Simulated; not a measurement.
# NBa2H, LC-ωPBE: a self-consistent calculation at fixed positions

Program: an electronic-structure code (development build), plane waves with its own PAW datasets. The cell is strained, with displaced atoms. It was generated, and needn't be a real material.

## Input

Lengths are in Å, energies in eV and positions fractional. Keys for the starting density, mixing and convergence are left out.

```yaml
crystal:
  lattice:
    - [4.126954, 0.12758, 0.072561]
    - [-1.95299, 3.477742, 0.021423]
    - [0.049458, -2.247965, 6.947369]
  atoms:
    - { symbol: "N", position: [0.476848, 0.973147, 0.482569] }
    - { symbol: Ba, position: [0.249784, 0.456398, 0.688893] }
    - { symbol: Ba, position: [0.685888, 0.486788, 0.267981] }
    - { symbol: H, position: [0.061132, 0.029203, 0.043869] }
kpoints:
  mp_grid: { grid: [3, 3, 2], shift: [0, 0, 0] }
magnetization:
  spin_polarized: false
scf:
  occupations: { method: gaussian, width: 0.0859 }
hamiltonian:
  pseudopotentials: { kind: paw }
  xc: lc_wpbe
basis:
  ecutwfc: 420
```

## Result

The hybrid ran on the mesh above. Its free energy and density were then corrected to a 5×5×3 mesh, by adding the change that a PBE run showed between the two meshes.

- Free energy: -12296.6325 eV per cell, -3074.1581 eV per atom (its zero depends on the PAW datasets)
- Valence electrons: 26
- k-points at the start of the run: 10
- Spin: not polarised

Electrons near each atom are the smooth valence density's integral over a sphere (radii in Å: N 1.02, Ba 1.40, H 0.66). The spheres may overlap, only waves up to 11 Å⁻¹ are summed, and the values aren't ionic charges.

| Atom | Electrons |
|---|---|
| N 1 | 4.71 |
| Ba 2 | 7.39 |
| Ba 3 | 7.40 |
| H 4 | 0.61 |

Long-wave Fourier components of the smooth valence density, as its integral over the cell times exp(-iG·r), in electrons:

| h k l | d, Å | Re | Im |
|---|---|---|---|
| 0 0 1 | 6.980 | -7.89 | -1.41 |
| 1 0 0 | 3.632 | -5.08 | -1.34 |
| 0 0 2 | 3.490 | -2.69 | -1.70 |
| 0 1 -1 | 3.468 | -1.87 | -0.13 |
| 1 -1 0 | 3.414 | -0.71 | -0.06 |
| 1 0 -1 | 3.405 | -2.71 | -0.49 |
| 0 1 0 | 3.381 | -3.36 | -0.98 |
| 1 -1 1 | 3.305 | -3.30 | -1.36 |
| 1 0 1 | 3.065 | 11.2 | 2.77 |
| 0 1 -2 | 2.889 | 10.2 | -0.42 |
| 1 -1 -1 | 2.874 | 9.75 | -1.01 |
| 0 1 1 | 2.744 | -0.65 | -0.63 |
| 1 0 -2 | 2.694 | 1.03 | 0.09 |
| 1 -1 2 | 2.689 | -1.56 | -0.80 |

This state isn't known to be the ground state.
